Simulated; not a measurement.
# Na4O8Co2Si2, a composed functional +U: a self-consistent calculation at fixed positions

Program: an electronic-structure code (development build), plane waves with its own PAW datasets. The cell is a known structure type with other elements put in, then strained and with its atoms displaced. It was generated, and needn't be a real material.

## Input

Lengths are in Å, energies in eV and positions fractional. Keys for the starting density, mixing and convergence are left out.

```yaml
crystal:
  lattice:
    - [5.004306, 0.042192, 0.036289]
    - [2.457125, -5.653716, -0.045756]
    - [-0.050817, -0.083847, -7.00376]
  atoms:
    - { symbol: Na, position: [0.05921, 0.862981, 0.778364] }
    - { symbol: Na, position: [0.92418, 0.16095, 0.269929] }
    - { symbol: Na, position: [0.577301, 0.822437, 0.419308] }
    - { symbol: Na, position: [0.391392, 0.189573, 0.924769] }
    - { symbol: O, position: [0.644197, 0.710433, 0.791854] }
    - { symbol: O, position: [0.344898, 0.296727, 0.286975] }
    - { symbol: Co, position: [0.797184, 0.405416, 0.688428] }
    - { symbol: Co, position: [0.193127, 0.594563, 0.184395] }
    - { symbol: Si, position: [0.69824, 0.601055, 0.979085] }
    - { symbol: Si, position: [0.298249, 0.396586, 0.480268] }
    - { symbol: O, position: [0.440282, 0.685411, 0.069669] }
    - { symbol: O, position: [0.573996, 0.313083, 0.574571] }
    - { symbol: O, position: [0.894872, 0.685954, 0.072101] }
    - { symbol: O, position: [0.135515, 0.312306, 0.585225] }
    - { symbol: O, position: [0.834409, 0.336943, 0.950074] }
    - { symbol: O, position: [0.164767, 0.647269, 0.435262] }
kpoints:
  mp_grid: { grid: [4, 3, 3], shift: [0.5, 0.0, 0.0] }
magnetization:
  spin_polarized: false
scf:
  occupations: { method: methfessel_paxton, width: 0.1341 }
  lower_state_search: "off"
hamiltonian:
  pseudopotentials: { kind: paw }
  xc:
    exchange: { pbe: { weight: 1.0, kappa: 0.54, mu: 0.1515 } }
    correlation: pbe
  hubbard:
    projectors: all-electron-ortho-atomic
    sites: [{ species: Co, l: d, u_eff: 2.11 }]
basis:
  ecutwfc: 420
```

## Result

- Free energy: -21825.1635 eV per cell, -1364.0727 eV per atom (its zero depends on the PAW datasets)
- Energy extrapolated to zero smearing: -21825.1565 eV per cell
- Valence electrons: 126
- k-points at the start of the run: 18
- Spin: not polarised

Electrons near each atom are the smooth valence density's integral over a sphere (radii in Å: Na 1.40, O 0.95, Co 1.39, Si 1.40). The spheres may overlap, only waves up to 11 Å⁻¹ are summed, and the values aren't ionic charges.

| Atom | Electrons |
|---|---|
| Na 1 | 8.21 |
| Na 2 | 8.23 |
| Na 3 | 8.19 |
| Na 4 | 8.20 |
| O 5 | 5.99 |
| O 6 | 5.98 |
| Co 7 | 18.71 |
| Co 8 | 19.29 |
| Si 9 | 11.71 |
| Si 10 | 12.05 |
| O 11 | 6.13 |
| O 12 | 6.14 |
| O 13 | 6.21 |
| O 14 | 6.15 |
| O 15 | 5.93 |
| O 16 | 6.01 |

Eigenvalues of the Hubbard occupation matrices (for one spin):

- Co 7 3d: 0.37 0.62 0.88 0.97 0.99
- Co 8 3d: 0.42 0.53 0.88 0.97 0.98

Long-wave Fourier components of the smooth valence density, as its integral over the cell times exp(-iG·r), in electrons:

| h k l | d, Å | Re | Im |
|---|---|---|---|
| 0 0 1 | 7.002 | 1.60 | -0.07 |
| 0 1 0 | 5.673 | -32.0 | -1.32 |
| 1 0 0 | 4.606 | 6.32 | -0.73 |
| 1 1 0 | 4.551 | 2.73 | -0.21 |
| 0 1 1 | 4.458 | 11.1 | 11.2 |
| 0 1 -1 | 4.359 | -11.4 | 9.31 |
| 1 0 -1 | 3.888 | 26.7 | -1.71 |
| 1 1 -1 | 3.822 | -24.3 | 1.26 |
| 1 1 1 | 3.809 | 24.5 | 2.54 |
| 1 0 1 | 3.809 | -22.9 | -2.72 |
| 0 0 2 | 3.501 | -11.1 | -7.69 |
| 1 -1 0 | 3.041 | -10.8 | 0.72 |
| 0 1 2 | 3.010 | 0.97 | 23.4 |
| 1 2 0 | 2.994 | -11.2 | -1.69 |

This state isn't known to be the ground state.
